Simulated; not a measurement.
# Cl2OTl4, ωPBEh: a self-consistent calculation at fixed positions

Program: an electronic-structure code (development build), plane waves with its own PAW datasets. The cell is a known structure type with other elements put in, then strained and with its atoms displaced. It was generated, and needn't be a real material.

## Input

Lengths are in Å, energies in eV and positions fractional. Keys for the starting density, mixing and convergence are left out.

```yaml
crystal:
  lattice:
    - [-0.006121, 4.874776, -0.08194]
    - [4.875454, -0.006121, 0.020107]
    - [2.40281, 2.564145, -7.782278]
  atoms:
    - { symbol: Cl, position: [0.42109, 0.413251, 0.264261] }
    - { symbol: Cl, position: [0.672102, 0.68269, 0.716371] }
    - { symbol: O, position: [0.970552, 0.007557, 0.98178] }
    - { symbol: Tl, position: [0.09283, 0.176424, 0.691167] }
    - { symbol: Tl, position: [0.845567, 0.832239, 0.344901] }
    - { symbol: Tl, position: [0.460214, 0.993816, 0.990246] }
    - { symbol: Tl, position: [0.028581, 0.472502, 0.968085] }
kpoints:
  mp_grid: { grid: [2, 2, 1], shift: [0, 0, 0] }
magnetization:
  spin_polarized: false
scf:
  occupations: { method: gaussian, width: 0.091 }
hamiltonian:
  pseudopotentials: { kind: paw }
  xc: wpbeh
basis:
  ecutwfc: 420
```

## Result

The hybrid ran on the mesh above. Its free energy and density were then corrected to a 4×4×3 mesh, by adding the change that a PBE run showed between the two meshes.

- Free energy: -48472.5296 eV per cell, -6924.6471 eV per atom (its zero depends on the PAW datasets)
- Valence electrons: 72
- k-points at the start of the run: 4
- Spin: not polarised

Electrons near each atom are the smooth valence density's integral over a sphere (radii in Å: Cl 1.28, O 0.95, Tl 1.40). The spheres may overlap, only waves up to 11 Å⁻¹ are summed, and the values aren't ionic charges.

| Atom | Electrons |
|---|---|
| Cl 1 | 6.17 |
| Cl 2 | 6.22 |
| O 3 | 5.67 |
| Tl 4 | 11.25 |
| Tl 5 | 11.12 |
| Tl 6 | 11.27 |
| Tl 7 | 11.29 |

Long-wave Fourier components of the smooth valence density, as its integral over the cell times exp(-iG·r), in electrons:

| h k l | d, Å | Re | Im |
|---|---|---|---|
| 0 0 1 | 7.748 | 16.2 | 4.77 |
| 1 0 1 | 4.694 | 5.08 | 0.87 |
| 0 1 0 | 4.662 | 7.96 | 0.27 |
| 0 1 1 | 4.640 | 10.3 | -1.98 |
| 1 0 0 | 4.604 | 11.8 | 1.56 |
| 0 0 2 | 3.874 | 3.36 | 6.68 |
| 1 0 2 | 3.605 | -3.25 | -0.03 |
| 0 1 -1 | 3.560 | -4.26 | -4.60 |
| 0 1 2 | 3.531 | -2.07 | 0.45 |
| 1 0 -1 | 3.487 | -3.47 | -11.1 |
| 1 -1 0 | 3.450 | 12.9 | 5.57 |
| 1 1 1 | 3.442 | 12.4 | -6.36 |
| 1 -1 1 | 3.187 | -22.0 | -0.59 |
| 1 1 2 | 3.167 | -19.9 | -2.55 |

This state isn't known to be the ground state.
